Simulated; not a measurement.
# Sb2Au2Sn2, PBEsol: a self-consistent calculation at fixed positions

Program: an electronic-structure code (development build), plane waves with its own PAW datasets. The cell is a known structure type with other elements put in, at an estimated volume. It was generated, and needn't be a real material.

## Input

Lengths are in Å, energies in eV and positions fractional. Keys for the starting density, mixing and convergence are left out.

```yaml
crystal:
  lattice:
    - [4.616749, 0.0, 0.0]
    - [-2.308375, 3.998227, 0.0]
    - [0.0, 0.0, 8.443519]
  atoms:
    - { symbol: Sb, position: [0.0, 0.0, 0.0096] }
    - { symbol: Sb, position: [0.0, 0.0, 0.5096] }
    - { symbol: Au, position: [0.3333, 0.6667, 0.25] }
    - { symbol: Au, position: [0.6666, 0.3333, 0.75] }
    - { symbol: Sn, position: [0.3333, 0.6667, 0.7773] }
    - { symbol: Sn, position: [0.6666, 0.3333, 0.2773] }
kpoints:
  mp_grid: { grid: [5, 5, 2], shift: [0.0, 0.0, 0.0] }
magnetization:
  spin_polarized: false
scf:
  occupations: { method: fermi_dirac }
  lower_state_search: "off"
hamiltonian:
  pseudopotentials: { kind: paw }
  xc: pbesol
basis:
  ecutwfc: 420
```

## Result

- Free energy: -50728.8857 eV per cell, -8454.8143 eV per atom (its zero depends on the PAW datasets)
- Energy extrapolated to zero smearing: -50728.8178 eV per cell
- Valence electrons: 96
- k-points at the start of the run: 18
- Spin: not polarised

Electrons near each atom are the smooth valence density's integral over a sphere (radii in Å: Sb 1.40, Au 1.40, Sn 1.40). The spheres may overlap, only waves up to 11 Å⁻¹ are summed, and the values aren't ionic charges.

| Atom | Electrons |
|---|---|
| Sb 1 | 12.84 |
| Sb 2 | 12.84 |
| Au 3 | 17.86 |
| Au 4 | 17.86 |
| Sn 5 | 12.26 |
| Sn 6 | 12.26 |

Long-wave Fourier components of the smooth valence density, as its integral over the cell times exp(-iG·r), in electrons:

| h k l | d, Å | Re | Im |
|---|---|---|---|
| 0 0 2 | 4.222 | -26.7 | 4.26 |
| 0 1 0 | 3.998 | -2.76 | 0.00 |
| 1 0 0 | 3.998 | -2.78 | -0.01 |
| 1 -1 0 | 3.998 | -2.78 | -0.01 |
| 0 1 1 | 3.614 | 7.40 | 2.77 |
| 0 1 -1 | 3.614 | -7.40 | 2.77 |
| 1 0 1 | 3.614 | -7.40 | -2.77 |
| 1 0 -1 | 3.614 | 7.40 | -2.76 |
| 1 -1 1 | 3.614 | 7.40 | 2.77 |
| 1 -1 -1 | 3.614 | -7.40 | 2.76 |
| 0 1 2 | 2.903 | 35.7 | -4.71 |
| 0 1 -2 | 2.903 | 35.7 | 4.71 |
| 1 0 2 | 2.903 | 35.7 | -4.71 |
| 1 0 -2 | 2.903 | 35.7 | 4.72 |

This state isn't known to be the ground state.
